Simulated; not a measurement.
# Bi4Se4S4P, PBE: a self-consistent calculation at fixed positions

Program: an electronic-structure code (development build), plane waves with its own PAW datasets. The cell is a crystal's, with a point defect. It was generated, and needn't be a real material.

## Input

Lengths are in Å, energies in eV and positions fractional. Keys for the starting density, mixing and convergence are left out.

```yaml
crystal:
  lattice:
    - [7.80685, 0.005074, -0.002848]
    - [0.006088, 9.361982, 0.004201]
    - [-0.001394, 0.001714, 3.818792]
  atoms:
    - { symbol: Bi, position: [0.13102, 0.1288, 0.231601] }
    - { symbol: Bi, position: [0.855509, 0.859183, 0.756891] }
    - { symbol: Bi, position: [0.621582, 0.366496, 0.234823] }
    - { symbol: Bi, position: [0.385943, 0.623848, 0.735595] }
    - { symbol: Se, position: [0.488325, 0.811231, 0.227918] }
    - { symbol: Se, position: [0.529289, 0.180608, 0.785698] }
    - { symbol: Se, position: [0.994639, 0.691819, 0.253118] }
    - { symbol: Se, position: [0.024841, 0.311499, 0.745867] }
    - { symbol: S, position: [0.823135, 0.042837, 0.282631] }
    - { symbol: S, position: [0.146047, 0.953074, 0.714615] }
    - { symbol: S, position: [0.313963, 0.477628, 0.271264] }
    - { symbol: S, position: [0.66649, 0.535345, 0.768832] }
    - { symbol: P, position: [0.571531, 0.870934, 0.726829] }
kpoints:
  mp_grid: { grid: [3, 2, 5], shift: [0.0, 0.5, 0.5] }
magnetization:
  spin_polarized: false
scf:
  occupations: { method: fermi_dirac }
hamiltonian:
  pseudopotentials: { kind: paw }
  xc: pbe
basis:
  ecutwfc: 420
```

## Result

- Free energy: -75817.4956 eV per cell, -5832.1150 eV per atom (its zero depends on the PAW datasets)
- Energy extrapolated to zero smearing: -75817.3778 eV per cell
- Valence electrons: 153
- k-points at the start of the run: 15
- Spin: not polarised

Electrons near each atom are the smooth valence density's integral over a sphere (radii in Å: Bi 1.40, Se 1.40, S 1.32, P 1.39). The spheres may overlap, only waves up to 11 Å⁻¹ are summed, and the values aren't ionic charges.

| Atom | Electrons |
|---|---|
| Bi 1 | 12.93 |
| Bi 2 | 13.22 |
| Bi 3 | 12.96 |
| Bi 4 | 13.23 |
| Se 5 | 15.67 |
| Se 6 | 15.02 |
| Se 7 | 14.96 |
| Se 8 | 14.97 |
| S 9 | 5.45 |
| S 10 | 5.53 |
| S 11 | 5.56 |
| S 12 | 5.63 |
| P 13 | 5.48 |

Long-wave Fourier components of the smooth valence density, as its integral over the cell times exp(-iG·r), in electrons:

| h k l | d, Å | Re | Im |
|---|---|---|---|
| 0 1 0 | 9.362 | 2.99 | 4.25 |
| 1 0 0 | 7.807 | -5.16 | 3.12 |
| 1 1 0 | 6.000 | 6.59 | 0.61 |
| 1 -1 0 | 5.992 | 9.90 | 6.02 |
| 0 2 0 | 4.681 | -26.6 | 1.85 |
| 1 2 0 | 4.017 | -21.8 | -2.65 |
| 1 -2 0 | 4.012 | 18.0 | -0.91 |
| 2 0 0 | 3.903 | 41.2 | -9.35 |
| 0 0 1 | 3.819 | 3.54 | 2.61 |
| 2 1 0 | 3.604 | -33.2 | -0.45 |
| 2 -1 0 | 3.601 | 32.4 | -4.60 |
| 0 1 1 | 3.537 | 13.8 | -1.58 |
| 0 1 -1 | 3.535 | -11.0 | -3.63 |
| 1 0 -1 | 3.431 | -0.63 | 4.16 |

This state isn't known to be the ground state.
